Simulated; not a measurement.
# P2Be2Li2, PBE: a self-consistent calculation at fixed positions

Program: an electronic-structure code (development build), plane waves with its own PAW datasets. The cell is a crystal's, with a point defect. It was generated, and needn't be a real material.

## Input

Lengths are in Å, energies in eV and positions fractional. Keys for the starting density, mixing and convergence are left out.

```yaml
crystal:
  lattice:
    - [3.645438, 0.017, -0.008153]
    - [0.017, 3.635964, 0.003321]
    - [-0.013597, 0.005539, 6.036]
  atoms:
    - { symbol: P, position: [0.982137, 0.955245, 0.005144] }
    - { symbol: Be, position: [0.5208, 0.516991, 0.991242] }
    - { symbol: Li, position: [0.50762, 0.980677, 0.648964] }
    - { symbol: Li, position: [0.034996, 0.499948, 0.337863] }
    - { symbol: Be, position: [0.517052, 0.994231, 0.210555] }
    - { symbol: P, position: [0.019738, 0.505601, 0.771083] }
kpoints:
  mp_grid: { grid: [5, 5, 3], shift: [0.0, 0.5, 0.0] }
magnetization:
  spin_polarized: false
scf:
  occupations: { method: fermi_dirac }
  lower_state_search: "off"
hamiltonian:
  pseudopotentials: { kind: paw }
  xc: pbe
basis:
  ecutwfc: 420
```

## Result

- Free energy: -2105.9762 eV per cell, -350.9960 eV per atom (its zero depends on the PAW datasets)
- Energy extrapolated to zero smearing: -2105.9454 eV per cell
- Valence electrons: 20
- k-points at the start of the run: 38
- Spin: not polarised

Electrons near each atom are the smooth valence density's integral over a sphere (radii in Å: P 1.39, Be 1.31, Li 1.40). The spheres may overlap, only waves up to 11 Å⁻¹ are summed, and the values aren't ionic charges.

| Atom | Electrons |
|---|---|
| P 1 | 4.93 |
| Be 2 | 2.12 |
| Li 3 | 2.77 |
| Li 4 | 2.77 |
| Be 5 | 2.03 |
| P 6 | 4.84 |

Long-wave Fourier components of the smooth valence density, as the integral over the cell of the density times exp(-iG·r), in electrons:

| h k l | d, Å | Re | Im |
|---|---|---|---|
| 0 0 1 | 6.036 | 3.35 | 2.19 |
| 1 0 0 | 3.645 | 3.16 | -0.16 |
| 0 1 0 | 3.636 | -0.17 | 1.17 |
| 1 0 -1 | 3.127 | 1.60 | 1.05 |
| 0 1 1 | 3.117 | 0.76 | 0.96 |
| 1 0 1 | 3.114 | 1.39 | -0.15 |
| 0 1 -1 | 3.112 | 1.22 | 0.01 |
| 0 0 2 | 3.018 | -1.31 | 0.01 |
| 1 1 0 | 2.586 | -3.41 | 0.89 |
| 1 -1 0 | 2.562 | -3.29 | 0.56 |
| 1 1 -1 | 2.379 | 2.31 | 0.82 |
| 1 1 1 | 2.376 | 2.88 | -0.41 |
| 1 -1 -1 | 2.362 | 2.62 | 0.18 |
| 1 -1 1 | 2.355 | 2.67 | -1.05 |

This state isn't known to be the ground state.
